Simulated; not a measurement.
# TiBNi3, a composed functional: a self-consistent calculation at fixed positions

Program: an electronic-structure code (development build), plane waves with its own PAW datasets. The cell is a known structure type with other elements put in, at an estimated volume. It was generated, and needn't be a real material.

## Input

Lengths are in Å, energies in eV and positions fractional. Keys for the starting density, mixing and convergence are left out.

```yaml
crystal:
  lattice:
    - [3.79948618, 0.0, 0.0]
    - [0.0, 3.79948618, 0.0]
    - [0.0, 0.0, 3.79948618]
  atoms:
    - { symbol: Ti, position: [0.0, 0.0, 0.0] }
    - { symbol: B, position: [0.5, 0.5, 0.5] }
    - { symbol: Ni, position: [0.0, 0.5, 0.5] }
    - { symbol: Ni, position: [0.5, 0.0, 0.5] }
    - { symbol: Ni, position: [0.5, 0.5, 0.0] }
kpoints:
  mp_grid: { grid: [3, 3, 3], shift: [0, 0, 0] }
magnetization:
  spin_polarized: false
scf:
  occupations: { method: fermi_dirac }
hamiltonian:
  pseudopotentials: { kind: paw }
  xc:
    exchange: pbe
    correlation: pbe
    exx: { coeff: 0.439, omega: 0.321 }
basis:
  ecutwfc: 420
```

## Result

The hybrid ran on the mesh above. Its free energy and density were then corrected to a 5×5×5 mesh, by adding the change that a PBE run showed between the two meshes.

- Free energy: -20164.2053 eV per cell, -4032.8411 eV per atom (its zero depends on the PAW datasets)
- Valence electrons: 69
- k-points at the start of the run: 4
- Spin: not polarised

Electrons near each atom are the smooth valence density's integral over a sphere (radii in Å: Ti 1.40, B 1.15, Ni 1.38). The spheres may overlap, only waves up to 11 Å⁻¹ are summed, and the values aren't ionic charges.

| Atom | Electrons |
|---|---|
| Ti 1 | 10.69 |
| B 2 | 3.66 |
| Ni 3 | 18.42 |
| Ni 4 | 18.42 |
| Ni 5 | 18.42 |

Long-wave Fourier components of the smooth valence density, as its integral over the cell times exp(-iG·r), in electrons:

| h k l | d, Å | Re | Im |
|---|---|---|---|
| 0 0 1 | 3.800 | -8.54 | 0.00 |
| 0 1 0 | 3.800 | -8.54 | 0.00 |
| 1 0 0 | 3.800 | -8.54 | 0.00 |
| 0 1 1 | 2.687 | -5.43 | 0.00 |
| 0 1 -1 | 2.687 | -5.43 | 0.00 |
| 1 0 1 | 2.687 | -5.43 | 0.00 |
| 1 0 -1 | 2.687 | -5.43 | 0.00 |
| 1 1 0 | 2.687 | -5.43 | 0.00 |
| 1 -1 0 | 2.687 | -5.43 | 0.00 |
| 1 1 1 | 2.194 | 38.5 | 0.00 |
| 1 1 -1 | 2.194 | 38.5 | 0.00 |
| 1 -1 1 | 2.194 | 38.5 | 0.00 |
| 1 -1 -1 | 2.194 | 38.5 | 0.00 |
| 0 0 2 | 1.900 | 34.9 | 0.00 |

This state isn't known to be the ground state.
